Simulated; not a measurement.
# Ti8Se8, PBE: a self-consistent calculation at fixed positions

Program: an electronic-structure code (development build), plane waves with its own PAW datasets. The cell is disordered. It was generated, and needn't be a real material.

## Input

Lengths are in Å, energies in eV and positions fractional. Keys for the starting density, mixing and convergence are left out.

```yaml
crystal:
  lattice:
    - [7.624156, 0.510962, 0.808352]
    - [0.609214, 6.018537, 0.474148]
    - [0.35519, 0.274429, 6.215514]
  atoms:
    - { symbol: Ti, position: [0.920642, 0.120801, 0.992878] }
    - { symbol: Ti, position: [0.660737, 0.479702, 0.157087] }
    - { symbol: Ti, position: [0.189003, 0.910872, 0.676584] }
    - { symbol: Ti, position: [0.697575, 0.884647, 0.32264] }
    - { symbol: Ti, position: [0.49937, 0.60214, 0.768465] }
    - { symbol: Ti, position: [0.949765, 0.26004, 0.475687] }
    - { symbol: Ti, position: [0.379995, 0.855484, 0.137354] }
    - { symbol: Ti, position: [0.95885, 0.568026, 0.806375] }
    - { symbol: Se, position: [0.24659, 0.522877, 0.515687] }
    - { symbol: Se, position: [0.547245, 0.189743, 0.956689] }
    - { symbol: Se, position: [0.206806, 0.524044, 0.121444] }
    - { symbol: Se, position: [0.244296, 0.222966, 0.900163] }
    - { symbol: Se, position: [0.393031, 0.217607, 0.317424] }
    - { symbol: Se, position: [0.604914, 0.255646, 0.542892] }
    - { symbol: Se, position: [0.707096, 0.907215, 0.737022] }
    - { symbol: Se, position: [0.048761, 0.831299, 0.312168] }
kpoints:
  mp_grid: { grid: [3, 3, 3], shift: [0.0, 0.5, 0.0] }
magnetization:
  spin_polarized: false
scf:
  occupations: { method: fermi_dirac }
  lower_state_search: "off"
hamiltonian:
  pseudopotentials: { kind: paw }
  xc: pbe
basis:
  ecutwfc: 420
```

## Result

- Free energy: -63743.6890 eV per cell, -3983.9806 eV per atom (its zero depends on the PAW datasets)
- Energy extrapolated to zero smearing: -63743.3851 eV per cell
- Valence electrons: 224
- k-points at the start of the run: 14
- Spin: not polarised

Electrons near each atom are the smooth valence density's integral over a sphere (radii in Å: Ti 1.40, Se 1.40). The spheres may overlap, only waves up to 11 Å⁻¹ are summed, and the values aren't ionic charges.

| Atom | Electrons |
|---|---|
| Ti 1 | 10.85 |
| Ti 2 | 10.93 |
| Ti 3 | 10.90 |
| Ti 4 | 10.87 |
| Ti 5 | 10.92 |
| Ti 6 | 10.68 |
| Ti 7 | 11.07 |
| Ti 8 | 10.82 |
| Se 9 | 15.44 |
| Se 10 | 15.66 |
| Se 11 | 15.47 |
| Se 12 | 15.45 |
| Se 13 | 15.59 |
| Se 14 | 15.52 |
| Se 15 | 15.36 |
| Se 16 | 15.33 |

Long-wave Fourier components of the smooth valence density, as its integral over the cell times exp(-iG·r), in electrons:

| h k l | d, Å | Re | Im |
|---|---|---|---|
| 1 0 0 | 7.486 | -16.1 | -16.6 |
| 0 0 1 | 6.115 | 3.50 | -2.05 |
| 0 1 0 | 5.944 | 2.47 | -18.7 |
| 1 0 1 | 5.115 | -17.3 | -4.92 |
| 1 1 0 | 5.056 | 0.20 | 41.0 |
| 0 1 1 | 4.497 | 4.35 | -3.80 |
| 1 0 -1 | 4.430 | 5.60 | -3.77 |
| 1 -1 0 | 4.337 | -1.40 | -0.20 |
| 1 1 1 | 4.307 | -3.35 | -20.1 |
| 0 1 -1 | 4.061 | -1.08 | -7.56 |
| 2 0 0 | 3.743 | -8.05 | -21.7 |
| 1 1 -1 | 3.585 | -20.3 | -6.42 |
| 1 -1 1 | 3.555 | -5.90 | 2.22 |
| 1 -1 -1 | 3.521 | 13.8 | -3.88 |

This state isn't known to be the ground state.
